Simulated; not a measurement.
# Li2Nb2O6, r2SCAN: a self-consistent calculation at fixed positions

Program: an electronic-structure code (development build), plane waves with its own PAW datasets. The cell matches entry 1544665 of the Crystallography Open Database, at 1.020 times its volume per atom.

## Input

Lengths are in Å, energies in eV and positions fractional. Keys for the starting density, mixing and convergence are left out.

```yaml
crystal:
  lattice:
    - [2.59244155, 1.49674212, 4.65289449]
    - [-2.59244155, 1.49674212, 4.65289449]
    - [0.0, -2.99349431, 4.65289449]
  atoms:
    - { symbol: Li, position: [0.275, 0.275, 0.275] }
    - { symbol: Li, position: [0.775, 0.775, 0.775] }
    - { symbol: Nb, position: [0.0, 0.0, 0.0] }
    - { symbol: Nb, position: [0.5, 0.5, 0.5] }
    - { symbol: O, position: [0.1062, 0.3533, 0.7148] }
    - { symbol: O, position: [0.7148, 0.1062, 0.3533] }
    - { symbol: O, position: [0.3533, 0.7148, 0.1062] }
    - { symbol: O, position: [0.2148, 0.8533, 0.6062] }
    - { symbol: O, position: [0.8533, 0.6062, 0.2148] }
    - { symbol: O, position: [0.6062, 0.2148, 0.8533] }
kpoints:
  mp_grid: { grid: [4, 4, 4], shift: [0.5, 0.5, 0.5] }
magnetization:
  spin_polarized: false
scf:
  occupations: { method: fermi_dirac }
  lower_state_search: "off"
hamiltonian:
  pseudopotentials: { kind: paw }
  xc: r2scan
basis:
  ecutwfc: 500
```

## Result

- Free energy: -12961.3202 eV per cell, -1296.1320 eV per atom (its zero depends on the PAW datasets)
- Energy extrapolated to zero smearing: -12961.3202 eV per cell
- Valence electrons: 68
- k-points at the start of the run: 10
- Spin: not polarised

Electrons near each atom are the smooth valence density's integral over a sphere (radii in Å: Li 1.40, Nb 1.40, O 0.95). The spheres may overlap, only waves up to 11 Å⁻¹ are summed, and the values aren't ionic charges.

| Atom | Electrons |
|---|---|
| Li 1 | 3.14 |
| Li 2 | 3.14 |
| Nb 3 | 12.14 |
| Nb 4 | 12.14 |
| O 5 | 5.81 |
| O 6 | 5.81 |
| O 7 | 5.81 |
| O 8 | 5.81 |
| O 9 | 5.81 |
| O 10 | 5.81 |

Long-wave Fourier components of the smooth valence density, as its integral over the cell times exp(-iG·r), in electrons:

| h k l | d, Å | Re | Im |
|---|---|---|---|
| 1 0 1 | 3.776 | 16.0 | 3.63 |
| 0 1 1 | 3.776 | 16.0 | 3.63 |
| 1 1 0 | 3.776 | 16.0 | 3.63 |
| 1 1 2 | 2.755 | 11.4 | -3.65 |
| 2 1 1 | 2.755 | 11.4 | -3.65 |
| 1 2 1 | 2.755 | 11.4 | -3.65 |
| 0 1 -1 | 2.592 | 3.11 | 0.00 |
| 1 0 -1 | 2.592 | 3.11 | 0.00 |
| 1 -1 0 | 2.592 | 3.11 | 0.00 |
| 2 2 2 | 2.326 | -4.99 | -15.4 |
| 1 0 2 | 2.265 | -15.2 | -7.88 |
| 2 0 1 | 2.265 | 15.2 | 7.88 |
| 0 1 2 | 2.265 | 15.2 | 7.88 |
| 1 2 0 | 2.265 | 15.2 | 7.88 |

This state isn't known to be the ground state.
